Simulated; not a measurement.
# F6FeNbHg4Na2, a composed functional: a self-consistent calculation at fixed positions

Program: an electronic-structure code (development build), plane waves with its own PAW datasets. The cell is a stack of two films. It was generated, and needn't be a real material.

## Input

Lengths are in Å, energies in eV and positions fractional. Keys for the starting density, mixing and convergence are left out.

```yaml
crystal:
  lattice:
    - [4.977479, 0.050019, -0.086554]
    - [2.532055, 4.316966, -0.121457]
    - [-0.197224, -0.205702, 11.687332]
  atoms:
    - { symbol: F, position: [0.017787, 0.689564, 0.169325] }
    - { symbol: F, position: [0.4052, 0.929232, 0.174753] }
    - { symbol: F, position: [0.836008, 0.253938, 0.176457] }
    - { symbol: F, position: [0.148516, 0.212837, 0.365595] }
    - { symbol: F, position: [0.744273, 0.095395, 0.369207] }
    - { symbol: F, position: [0.293641, 0.658476, 0.391744] }
    - { symbol: Fe, position: [0.750745, 0.624283, 0.05879] }
    - { symbol: Nb, position: [0.083382, 0.955005, 0.257006] }
    - { symbol: Hg, position: [0.54375, 0.10439, 0.533879] }
    - { symbol: Hg, position: [0.460555, 0.139611, 0.791449] }
    - { symbol: Hg, position: [0.861582, 0.379953, 0.527701] }
    - { symbol: Hg, position: [0.844596, 0.491317, 0.778937] }
    - { symbol: Na, position: [0.14689, 0.784735, 0.643685] }
    - { symbol: Na, position: [0.144658, 0.810232, 0.9044] }
kpoints:
  mp_grid: { grid: [4, 4, 2], shift: [0.0, 0.0, 0.5] }
magnetization:
  spin_polarized: false
scf:
  occupations: { method: fermi_dirac }
  lower_state_search: "off"
hamiltonian:
  pseudopotentials: { kind: paw }
  xc: { exchange: rpbe, correlation: lda }
basis:
  ecutwfc: 420
```

## Result

- Free energy: -72725.6289 eV per cell, -5194.6878 eV per atom (its zero depends on the PAW datasets)
- Energy extrapolated to zero smearing: -72725.4622 eV per cell
- Valence electrons: 169
- k-points at the start of the run: 16
- Spin: not polarised

Electrons near each atom are the smooth valence density's integral over a sphere (radii in Å: F 0.96, Fe 1.40, Nb 1.40, Hg 1.40, Na 1.40). The spheres may overlap, only waves up to 11 Å⁻¹ are summed, and the values aren't ionic charges.

| Atom | Electrons |
|---|---|
| F 1 | 6.88 |
| F 2 | 6.83 |
| F 3 | 6.95 |
| F 4 | 6.83 |
| F 5 | 6.82 |
| F 6 | 6.73 |
| Fe 7 | 15.34 |
| Nb 8 | 13.23 |
| Hg 9 | 18.76 |
| Hg 10 | 18.70 |
| Hg 11 | 18.72 |
| Hg 12 | 18.70 |
| Na 13 | 8.31 |
| Na 14 | 8.29 |

Long-wave Fourier components of the smooth valence density, as its integral over the cell times exp(-iG·r), in electrons:

| h k l | d, Å | Re | Im |
|---|---|---|---|
| 0 0 1 | 11.677 | -18.8 | 6.16 |
| 0 0 2 | 5.838 | -8.92 | -3.76 |
| 1 1 0 | 4.340 | -10.5 | -14.0 |
| 0 1 0 | 4.289 | 5.12 | -9.22 |
| 1 0 0 | 4.268 | 11.3 | 18.7 |
| 1 1 -1 | 4.132 | -2.31 | 12.4 |
| 0 1 -1 | 4.073 | -19.6 | 42.0 |
| 1 0 -1 | 4.023 | 9.51 | 15.0 |
| 1 1 1 | 4.006 | -13.6 | -29.2 |
| 1 0 1 | 3.994 | -1.22 | -12.4 |
| 0 1 1 | 3.981 | 0.82 | 16.8 |
| 0 0 3 | 3.892 | -36.6 | -10.3 |
| 1 1 -2 | 3.565 | 6.38 | -7.50 |
| 0 1 -2 | 3.516 | -21.6 | -6.95 |

This state isn't known to be the ground state.
